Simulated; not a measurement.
# S8Dy4Cu4, r2SCAN: a self-consistent calculation at fixed positions

Program: an electronic-structure code (development build), plane waves with its own PAW datasets. The cell is strained, with displaced atoms. It was generated, and needn't be a real material.

## Input

Lengths are in Å, energies in eV and positions fractional. Keys for the starting density, mixing and convergence are left out.

```yaml
crystal:
  lattice:
    - [13.219491, 0.133024, -0.117266]
    - [0.039432, 3.929511, -0.031118]
    - [-0.054805, -0.049062, 6.044657]
  atoms:
    - { symbol: S, position: [0.295344, 0.250238, 0.228399] }
    - { symbol: S, position: [0.208974, 0.737434, 0.732298] }
    - { symbol: S, position: [0.788344, 0.244914, 0.291447] }
    - { symbol: S, position: [0.700476, 0.70879, 0.749286] }
    - { symbol: S, position: [0.469821, 0.24938, 0.774606] }
    - { symbol: S, position: [0.027597, 0.770718, 0.258826] }
    - { symbol: S, position: [0.964644, 0.218587, 0.723317] }
    - { symbol: S, position: [0.54933, 0.755557, 0.224672] }
    - { symbol: Dy, position: [0.134726, 0.242039, 0.478059] }
    - { symbol: Dy, position: [0.369046, 0.795372, 0.979862] }
    - { symbol: Dy, position: [0.639021, 0.238122, 0.007882] }
    - { symbol: Dy, position: [0.871299, 0.705314, 0.516006] }
    - { symbol: Cu, position: [0.439966, 0.207001, 0.387229] }
    - { symbol: Cu, position: [0.053042, 0.732369, 0.898287] }
    - { symbol: Cu, position: [0.94847, 0.297439, 0.107878] }
    - { symbol: Cu, position: [0.549235, 0.757948, 0.6015] }
kpoints:
  mp_grid: { grid: [2, 5, 3], shift: [0.5, 0.5, 0.0] }
magnetization:
  spin_polarized: false
scf:
  occupations: { method: fermi_dirac, width: 0.0124 }
  lower_state_search: standard
hamiltonian:
  pseudopotentials: { kind: paw }
  xc: r2scan
basis:
  ecutwfc: 500
```

## Result

- Free energy: -76247.6642 eV per cell, -4765.4790 eV per atom (its zero depends on the PAW datasets)
- Energy extrapolated to zero smearing: -76247.6320 eV per cell
- Valence electrons: 204
- k-points at the start of the run: 15
- Spin: not polarised

Electrons near each atom are the smooth valence density's integral over a sphere (radii in Å: S 1.32, Dy 1.40, Cu 1.40). The spheres may overlap, only waves up to 11 Å⁻¹ are summed, and the values aren't ionic charges.

| Atom | Electrons |
|---|---|
| S 1 | 5.61 |
| S 2 | 5.52 |
| S 3 | 5.53 |
| S 4 | 5.55 |
| S 5 | 5.59 |
| S 6 | 5.63 |
| S 7 | 5.58 |
| S 8 | 5.53 |
| Dy 9 | 17.88 |
| Dy 10 | 17.95 |
| Dy 11 | 17.97 |
| Dy 12 | 18.01 |
| Cu 13 | 18.70 |
| Cu 14 | 18.69 |
| Cu 15 | 18.64 |
| Cu 16 | 18.78 |

Long-wave Fourier components of the smooth valence density, as the integral over the cell of the density times exp(-iG·r), in electrons:

| h k l | d, Å | Re | Im |
|---|---|---|---|
| 1 0 0 | 13.216 | 0.39 | -0.27 |
| 2 0 0 | 6.608 | 48.9 | 0.94 |
| 0 0 1 | 6.043 | -0.32 | -0.71 |
| 1 0 -1 | 5.533 | 4.24 | 1.40 |
| 1 0 1 | 5.460 | 2.82 | -1.42 |
| 2 0 -1 | 4.499 | -20.2 | -1.93 |
| 2 0 1 | 4.421 | 21.4 | -1.61 |
| 3 0 0 | 4.405 | 4.18 | -0.81 |
| 0 1 0 | 3.929 | 0.72 | -0.03 |
| 1 1 0 | 3.786 | -15.6 | -8.59 |
| 1 -1 0 | 3.745 | -15.0 | -7.90 |
| 3 0 -1 | 3.590 | 72.3 | -0.67 |
| 3 0 1 | 3.530 | 69.4 | -3.78 |
| 2 1 0 | 3.407 | -3.45 | 4.26 |

This state isn't known to be the ground state. Spin polarisation was switched off, and a magnetic state may lie much lower.
